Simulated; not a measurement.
# CsBe2Sb2, r2SCANh: a self-consistent calculation at fixed positions

Program: an electronic-structure code (development build), plane waves with its own PAW datasets. The cell is a known structure type with other elements put in, then strained and with its atoms displaced. It was generated, and needn't be a real material.

## Input

Lengths are in Å, energies in eV and positions fractional. Keys for the starting density, mixing and convergence are left out.

```yaml
crystal:
  lattice:
    - [-0.018239, 4.020213, -0.06172]
    - [4.039837, -0.018239, 0.042941]
    - [1.932593, 2.113394, -7.014227]
  atoms:
    - { symbol: Cs, position: [0.048926, 0.042796, 0.949498] }
    - { symbol: Be, position: [0.665719, 0.250148, 0.497007] }
    - { symbol: Be, position: [0.260404, 0.694751, 0.500683] }
    - { symbol: Sb, position: [0.354766, 0.358039, 0.290088] }
    - { symbol: Sb, position: [0.669653, 0.664209, 0.73217] }
kpoints:
  mp_grid: { grid: [3, 3, 2], shift: [0, 0, 0] }
magnetization:
  spin_polarized: false
scf:
  occupations: { method: fermi_dirac }
hamiltonian:
  pseudopotentials: { kind: paw }
  xc: r2scanh
basis:
  ecutwfc: 500
```

## Result

The hybrid ran on the mesh above. Its free energy and density were then corrected to a 5×5×3 mesh, by adding the change that an r2SCAN run showed between the two meshes.

- Free energy: -18870.0086 eV per cell, -3774.0017 eV per atom (its zero depends on the PAW datasets)
- Valence electrons: 43
- k-points at the start of the run: 10
- Spin: not polarised

Electrons near each atom are the smooth valence density's integral over a sphere (radii in Å: Cs 1.40, Be 1.31, Sb 1.40). The spheres may overlap, only waves up to 11 Å⁻¹ are summed, and the values aren't ionic charges.

| Atom | Electrons |
|---|---|
| Cs 1 | 6.80 |
| Be 2 | 1.83 |
| Be 3 | 1.84 |
| Sb 4 | 13.32 |
| Sb 5 | 13.29 |

Long-wave Fourier components of the smooth valence density, as its integral over the cell times exp(-iG·r), in electrons:

| h k l | d, Å | Re | Im |
|---|---|---|---|
| 0 0 1 | 7.001 | -1.24 | 2.55 |
| 0 1 0 | 3.903 | -8.28 | -0.39 |
| 1 0 1 | 3.895 | -10.3 | 2.45 |
| 0 1 1 | 3.859 | -10.1 | 2.35 |
| 1 0 0 | 3.831 | -8.00 | -0.57 |
| 0 0 2 | 3.501 | -13.9 | 4.92 |
| 1 0 2 | 3.094 | 17.0 | -2.32 |
| 0 1 -1 | 3.087 | 19.5 | -1.70 |
| 0 1 2 | 3.022 | 17.1 | -2.07 |
| 1 0 -1 | 2.999 | 19.1 | -1.76 |
| 1 -1 0 | 2.861 | 19.0 | -0.27 |
| 1 1 1 | 2.837 | 18.0 | -4.69 |
| 1 -1 1 | 2.684 | 0.39 | 0.85 |
| 1 1 2 | 2.635 | 3.06 | 0.35 |

This state isn't known to be the ground state.
